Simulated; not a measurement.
# Ag4Y2In2, r2SCAN: a self-consistent calculation at fixed positions

Program: an electronic-structure code (development build), plane waves with its own PAW datasets. The cell is a slab in vacuum. It was generated, and needn't be a real material.

## Input

Lengths are in Å, energies in eV and positions fractional. Keys for the starting density, mixing and convergence are left out.

```yaml
crystal:
  lattice:
    - [4.902928, 0.0, 0.0]
    - [2.384928, -4.208951, 0.0]
    - [0.0, 0.0, 18.732951]
  atoms:
    - { symbol: Ag, position: [0.366505, 0.374722, 0.080657] }
    - { symbol: Ag, position: [0.680222, 0.735819, 0.29035] }
    - { symbol: Ag, position: [0.045265, 0.04931, 0.185465] }
    - { symbol: Ag, position: [0.361701, 0.39759, 0.395689] }
    - { symbol: "Y", position: [0.696685, 0.716177, 0.12877] }
    - { symbol: "Y", position: [0.025229, 0.05624, 0.346346] }
    - { symbol: In, position: [0.026012, 0.047185, 0.024689] }
    - { symbol: In, position: [0.359501, 0.398336, 0.237385] }
kpoints:
  mp_grid: { grid: [4, 4, 1], shift: [0.5, 0.0, 0.0] }
magnetization:
  spin_polarized: false
scf:
  occupations: { method: fermi_dirac, width: 0.0405 }
  lower_state_search: "off"
hamiltonian:
  pseudopotentials: { kind: paw }
  xc: r2scan
basis:
  ecutwfc: 500
```

## Result

- Free energy: -49358.5983 eV per cell, -6169.8248 eV per atom (its zero depends on the PAW datasets)
- Energy extrapolated to zero smearing: -49358.5846 eV per cell
- Valence electrons: 124
- k-points at the start of the run: 8
- Spin: not polarised

Electrons near each atom are the smooth valence density's integral over a sphere (radii in Å: Ag 1.40, Y 1.40, In 1.40). The spheres may overlap, only waves up to 11 Å⁻¹ are summed, and the values aren't ionic charges.

| Atom | Electrons |
|---|---|
| Ag 1 | 18.14 |
| Ag 2 | 18.15 |
| Ag 3 | 18.18 |
| Ag 4 | 18.07 |
| Y 5 | 8.84 |
| Y 6 | 8.79 |
| In 7 | 11.35 |
| In 8 | 11.50 |

Long-wave Fourier components of the smooth valence density, as the integral over the cell of the density times exp(-iG·r), in electrons:

| h k l | d, Å | Re | Im |
|---|---|---|---|
| 0 0 1 | 18.733 | 19.2 | -87.3 |
| 0 0 2 | 9.367 | -18.5 | -8.48 |
| 0 0 3 | 6.244 | 12.5 | -16.6 |
| 0 0 4 | 4.683 | -8.80 | -11.1 |
| 1 0 0 | 4.266 | -4.04 | -16.9 |
| 0 1 0 | 4.209 | -3.38 | -13.4 |
| 1 1 0 | 4.207 | 8.49 | 12.5 |
| 1 0 1 | 4.159 | 2.71 | 1.54 |
| 1 0 -1 | 4.159 | 16.4 | -7.11 |
| 0 1 1 | 4.107 | 6.46 | -2.43 |
| 0 1 -1 | 4.107 | 13.4 | -7.50 |
| 1 1 1 | 4.105 | 12.5 | -5.54 |
| 1 1 -1 | 4.105 | 2.98 | -2.70 |
| 1 0 2 | 3.882 | -2.21 | -19.5 |

This state isn't known to be the ground state.
